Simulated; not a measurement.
# Bi2Ba2S8B2, PBE: a self-consistent calculation at fixed positions

Program: an electronic-structure code (development build), plane waves with its own PAW datasets. The cell is strained, with displaced atoms. It was generated, and needn't be a real material.

## Input

Lengths are in Å, energies in eV and positions fractional. Keys for the starting density, mixing and convergence are left out.

```yaml
crystal:
  lattice:
    - [0.010861, 6.040042, -0.012149]
    - [7.244871, -3.006988, -0.001928]
    - [1.478854, 0.017047, -7.181588]
  atoms:
    - { symbol: Bi, position: [0.455417, 0.910277, 0.26853] }
    - { symbol: Bi, position: [0.553659, 0.082507, 0.756073] }
    - { symbol: Ba, position: [0.8275, 0.640622, 0.691238] }
    - { symbol: Ba, position: [0.177563, 0.36237, 0.317377] }
    - { symbol: S, position: [0.342918, 0.678983, 0.54955] }
    - { symbol: S, position: [0.656878, 0.307459, 0.436671] }
    - { symbol: S, position: [0.97336, 0.922097, 0.328648] }
    - { symbol: S, position: [0.028213, 0.067658, 0.680249] }
    - { symbol: S, position: [0.604718, 0.724081, 0.080765] }
    - { symbol: S, position: [0.859852, 0.258089, 0.930035] }
    - { symbol: S, position: [0.39982, 0.272681, 0.937826] }
    - { symbol: S, position: [0.119971, 0.729481, 0.062322] }
    - { symbol: B, position: [0.885334, 0.77821, 0.159788] }
    - { symbol: B, position: [0.11295, 0.233204, 0.84328] }
kpoints:
  mp_grid: { grid: [3, 3, 3], shift: [0.5, 0.0, 0.0] }
magnetization:
  spin_polarized: false
scf:
  occupations: { method: fermi_dirac }
  lower_state_search: "off"
hamiltonian:
  pseudopotentials: { kind: paw }
  xc: pbe
basis:
  ecutwfc: 420
```

## Result

- Free energy: -44231.9700 eV per cell, -3159.4264 eV per atom (its zero depends on the PAW datasets)
- Energy extrapolated to zero smearing: -44231.9699 eV per cell
- Valence electrons: 104
- k-points at the start of the run: 14
- Spin: not polarised

Electrons near each atom are the smooth valence density's integral over a sphere (radii in Å: Bi 1.40, Ba 1.40, S 1.32, B 1.15). The spheres may overlap, only waves up to 11 Å⁻¹ are summed, and the values aren't ionic charges.

| Atom | Electrons |
|---|---|
| Bi 1 | 12.83 |
| Bi 2 | 12.85 |
| Ba 3 | 7.37 |
| Ba 4 | 7.38 |
| S 5 | 5.41 |
| S 6 | 5.29 |
| S 7 | 5.59 |
| S 8 | 5.51 |
| S 9 | 5.68 |
| S 10 | 5.73 |
| S 11 | 5.57 |
| S 12 | 5.58 |
| B 13 | 3.61 |
| B 14 | 3.40 |

Long-wave Fourier components of the smooth valence density, as the integral over the cell of the density times exp(-iG·r), in electrons:

| h k l | d, Å | Re | Im |
|---|---|---|---|
| 0 0 1 | 7.180 | -0.08 | -0.44 |
| 0 1 0 | 7.100 | 15.6 | 0.67 |
| 0 1 1 | 5.654 | 15.6 | -0.40 |
| 1 0 0 | 5.564 | -10.0 | 1.04 |
| 1 -1 0 | 5.553 | -11.1 | 0.78 |
| 0 1 -1 | 4.603 | -13.4 | -1.68 |
| 1 0 1 | 4.586 | -10.3 | 2.00 |
| 1 -1 -1 | 4.562 | -7.84 | -0.66 |
| 1 -1 1 | 4.240 | 8.92 | -1.67 |
| 1 0 -1 | 4.231 | 10.3 | 0.16 |
| 1 1 0 | 3.730 | -9.48 | 1.32 |
| 1 -2 0 | 3.721 | -11.9 | -0.19 |
| 0 0 2 | 3.590 | -16.0 | 3.63 |
| 1 1 1 | 3.555 | -10.7 | 1.40 |

This state isn't known to be the ground state.
